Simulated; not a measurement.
# Ge4Ca2Be4, r2SCAN: a self-consistent calculation at fixed positions

Program: an electronic-structure code (development build), plane waves with its own PAW datasets. The cell is strained, with displaced atoms. It was generated, and needn't be a real material.

## Input

Lengths are in Å, energies in eV and positions fractional. Keys for the starting density, mixing and convergence are left out.

```yaml
crystal:
  lattice:
    - [4.030504, -0.01558, 0.029868]
    - [-0.01558, 4.021887, -0.022581]
    - [0.073703, -0.055723, 9.761957]
  atoms:
    - { symbol: Ge, position: [0.247351, 0.211845, 0.367615] }
    - { symbol: Ge, position: [0.761915, 0.648383, 0.620856] }
    - { symbol: Ca, position: [0.238038, 0.198333, 0.750242] }
    - { symbol: Ca, position: [0.705907, 0.728639, 0.273321] }
    - { symbol: Be, position: [0.243911, 0.186784, 0.090979] }
    - { symbol: Be, position: [0.739519, 0.762679, 0.943772] }
    - { symbol: Ge, position: [0.829177, 0.220689, 0.001006] }
    - { symbol: Ge, position: [0.233252, 0.729893, 0.010609] }
    - { symbol: Be, position: [0.782067, 0.251353, 0.5029] }
    - { symbol: Be, position: [0.234122, 0.715543, 0.489304] }
kpoints:
  mp_grid: { grid: [5, 5, 2], shift: [0.0, 0.5, 0.0] }
magnetization:
  spin_polarized: false
scf:
  occupations: { method: fermi_dirac }
  lower_state_search: "off"
hamiltonian:
  pseudopotentials: { kind: paw }
  xc: r2scan
basis:
  ecutwfc: 500
```

## Result

- Free energy: -21226.9564 eV per cell, -2122.6956 eV per atom (its zero depends on the PAW datasets)
- Energy extrapolated to zero smearing: -21226.9169 eV per cell
- Valence electrons: 84
- k-points at the start of the run: 26
- Spin: not polarised

Electrons near each atom are the smooth valence density's integral over a sphere (radii in Å: Ge 1.40, Ca 1.40, Be 1.31). The spheres may overlap, only waves up to 11 Å⁻¹ are summed, and the values aren't ionic charges.

| Atom | Electrons |
|---|---|
| Ge 1 | 13.17 |
| Ge 2 | 13.23 |
| Ca 3 | 8.45 |
| Ca 4 | 8.52 |
| Be 5 | 2.64 |
| Be 6 | 2.58 |
| Ge 7 | 13.59 |
| Ge 8 | 13.52 |
| Be 9 | 2.17 |
| Be 10 | 1.94 |

Long-wave Fourier components of the smooth valence density, as its integral over the cell times exp(-iG·r), in electrons:

| h k l | d, Å | Re | Im |
|---|---|---|---|
| 0 0 1 | 9.761 | 6.28 | -2.00 |
| 0 0 2 | 4.880 | 12.3 | 0.25 |
| 1 0 0 | 4.030 | 6.49 | -1.53 |
| 0 1 0 | 4.022 | -1.83 | -1.40 |
| 1 0 1 | 3.745 | 1.29 | -0.08 |
| 0 1 -1 | 3.733 | 5.61 | 3.55 |
| 1 0 -1 | 3.706 | 9.94 | -5.20 |
| 0 1 1 | 3.704 | 3.11 | -3.46 |
| 0 0 3 | 3.254 | 36.3 | -1.34 |
| 1 0 2 | 3.131 | 23.3 | -0.30 |
| 0 1 -2 | 3.121 | -17.1 | -6.50 |
| 0 1 2 | 3.087 | 14.9 | 9.45 |
| 1 0 -2 | 3.085 | -8.98 | 2.35 |
| 1 -1 0 | 2.858 | 9.99 | -2.59 |

This state isn't known to be the ground state.
